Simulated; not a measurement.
# ScS, a composed functional: a self-consistent calculation at fixed positions

Program: an electronic-structure code (development build), plane waves with its own PAW datasets. The cell matches entry 1539525 of the Crystallography Open Database, at 1.017 times its volume per atom.

## Input

Lengths are in Å, energies in eV and positions fractional. Keys for the starting density, mixing and convergence are left out.

```yaml
crystal:
  lattice:
    - [0.0, 2.597522, 2.597522]
    - [2.597522, 0.0, 2.597522]
    - [2.597522, 2.597522, 0.0]
  atoms:
    - { symbol: Sc, position: [0.5, 0.5, 0.5] }
    - { symbol: S, position: [0.0, 0.0, 0.0] }
kpoints:
  mp_grid: { grid: [4, 4, 4], shift: [0, 0, 0] }
magnetization:
  spin_polarized: false
scf:
  occupations: { method: fermi_dirac, width: 0.1275 }
hamiltonian:
  pseudopotentials: { kind: paw }
  xc:
    exchange: pbe
    correlation: pbe
    exx: { coeff: 0.195, omega: 0.102 }
basis:
  ecutwfc: 420
```

## Result

The hybrid ran on the mesh above. Its free energy and density were then corrected to a 6×6×6 mesh, by adding the change that a PBE run showed between the two meshes.

- Free energy: -3042.3170 eV per cell, -1521.1585 eV per atom (its zero depends on the PAW datasets)
- Valence electrons: 17
- k-points at the start of the run: 8
- Spin: not polarised

Electrons near each atom are the smooth valence density's integral over a sphere (radii in Å: Sc 1.40, S 1.32). The spheres may overlap, only waves up to 11 Å⁻¹ are summed, and the values aren't ionic charges.

| Atom | Electrons |
|---|---|
| Sc 1 | 9.65 |
| S 2 | 5.58 |

Long-wave Fourier components of the smooth valence density, as its integral over the cell times exp(-iG·r), in electrons:

| h k l | d, Å | Re | Im |
|---|---|---|---|
| 0 0 1 | 2.999 | -3.63 | 0.00 |
| 0 1 0 | 2.999 | -3.63 | 0.00 |
| 1 0 0 | 2.999 | -3.63 | 0.00 |
| 1 1 1 | 2.999 | -3.63 | 0.00 |
| 0 1 1 | 2.598 | 7.48 | 0.00 |
| 1 0 1 | 2.598 | 7.48 | 0.00 |
| 1 1 0 | 2.598 | 7.48 | 0.00 |
| 0 1 -1 | 1.837 | 4.07 | 0.00 |
| 1 0 -1 | 1.837 | 4.07 | 0.00 |
| 1 1 2 | 1.837 | 4.07 | 0.00 |
| 1 2 1 | 1.837 | 4.07 | 0.00 |
| 1 -1 0 | 1.837 | 4.07 | 0.00 |
| 2 1 1 | 1.837 | 4.07 | 0.00 |
| 0 1 2 | 1.566 | -2.64 | 0.00 |

This state isn't known to be the ground state.
